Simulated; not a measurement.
# Cu2S2Fe2O2, r2SCAN +U: a self-consistent calculation at fixed positions

Program: an electronic-structure code (development build), plane waves with its own PAW datasets. The cell matches entry 7129253 of the Crystallography Open Database, at 0.961 times its volume per atom.

## Input

Lengths are in Å, energies in eV and positions fractional. Keys for the starting density, mixing and convergence are left out.

```yaml
crystal:
  lattice:
    - [3.77097186, 0.0, 0.0]
    - [0.0, 3.77097186, 0.0]
    - [0.0, 0.0, 8.52980238]
  atoms:
    - { symbol: Cu, position: [0.75, 0.25, 0.5], spin: 1.0 }
    - { symbol: Cu, position: [0.25, 0.75, 0.5], spin: -1.0 }
    - { symbol: S, position: [0.25, 0.25, 0.3442] }
    - { symbol: S, position: [0.75, 0.75, 0.6558] }
    - { symbol: Fe, position: [0.25, 0.75, 0.0], spin: 4.0 }
    - { symbol: Fe, position: [0.75, 0.25, 0.0], spin: -4.0 }
    - { symbol: O, position: [0.25, 0.25, 0.9256] }
    - { symbol: O, position: [0.75, 0.75, 0.0744] }
kpoints:
  mp_grid: { grid: [5, 5, 2], shift: [0.5, 0.5, 0.0] }
magnetization:
  spin_polarized: true
scf:
  occupations: { method: fermi_dirac }
hamiltonian:
  pseudopotentials: { kind: paw }
  xc: r2scan
  hubbard:
    projectors: all-electron-ortho-atomic
    sites: [{ species: Fe, l: d, u_eff: 1.36 }]
basis:
  ecutwfc: 500
```

## Result

- Free energy: -25181.7660 eV per cell, -3147.7207 eV per atom (its zero depends on the PAW datasets)
- Energy extrapolated to zero smearing: -25181.6929 eV per cell
- Valence electrons: 94
- k-points at the start of the run: 12
- Spin: collinear
- Total spin moment of the cell: about 0.0 μB

Electrons near each atom are the smooth valence density's integral over a sphere (radii in Å: Cu 1.40, S 1.32, Fe 1.40, O 0.95). The spheres may overlap, only waves up to 11 Å⁻¹ are summed, and the values aren't ionic charges. The spin moments are the program's own, from other spheres that don't overlap.

| Atom | Electrons | Spin moment, μB |
|---|---|---|
| Cu 1 | 18.90 | -0.01 |
| Cu 2 | 18.90 | 0.01 |
| S 3 | 5.38 | 0.00 |
| S 4 | 5.38 | 0.00 |
| Fe 5 | 15.76 | 3.38 |
| Fe 6 | 15.76 | -3.38 |
| O 7 | 5.77 | 0.00 |
| O 8 | 5.77 | 0.00 |

Long-wave Fourier components of the smooth valence density, as its integral over the cell times exp(-iG·r), in electrons:

| h k l | d, Å | Re | Im |
|---|---|---|---|
| 0 0 1 | 8.530 | -1.98 | 0.00 |
| 0 0 2 | 4.265 | 62.1 | 0.00 |
| 0 1 1 | 3.449 | -0.87 | 0.00 |
| 0 1 -1 | 3.449 | 0.87 | 0.00 |
| 1 0 1 | 3.449 | -0.87 | 0.00 |
| 1 0 -1 | 3.449 | 0.87 | 0.00 |
| 0 0 3 | 2.843 | -0.54 | 0.00 |
| 0 1 2 | 2.825 | 11.3 | 0.00 |
| 0 1 -2 | 2.825 | -11.3 | 0.00 |
| 1 0 2 | 2.825 | 11.3 | 0.00 |
| 1 0 -2 | 2.825 | -11.3 | 0.00 |
| 1 1 0 | 2.667 | 36.1 | 0.00 |
| 1 -1 0 | 2.667 | -36.1 | 0.00 |
| 1 1 1 | 2.545 | -11.3 | 0.00 |

This state isn't known to be the ground state.
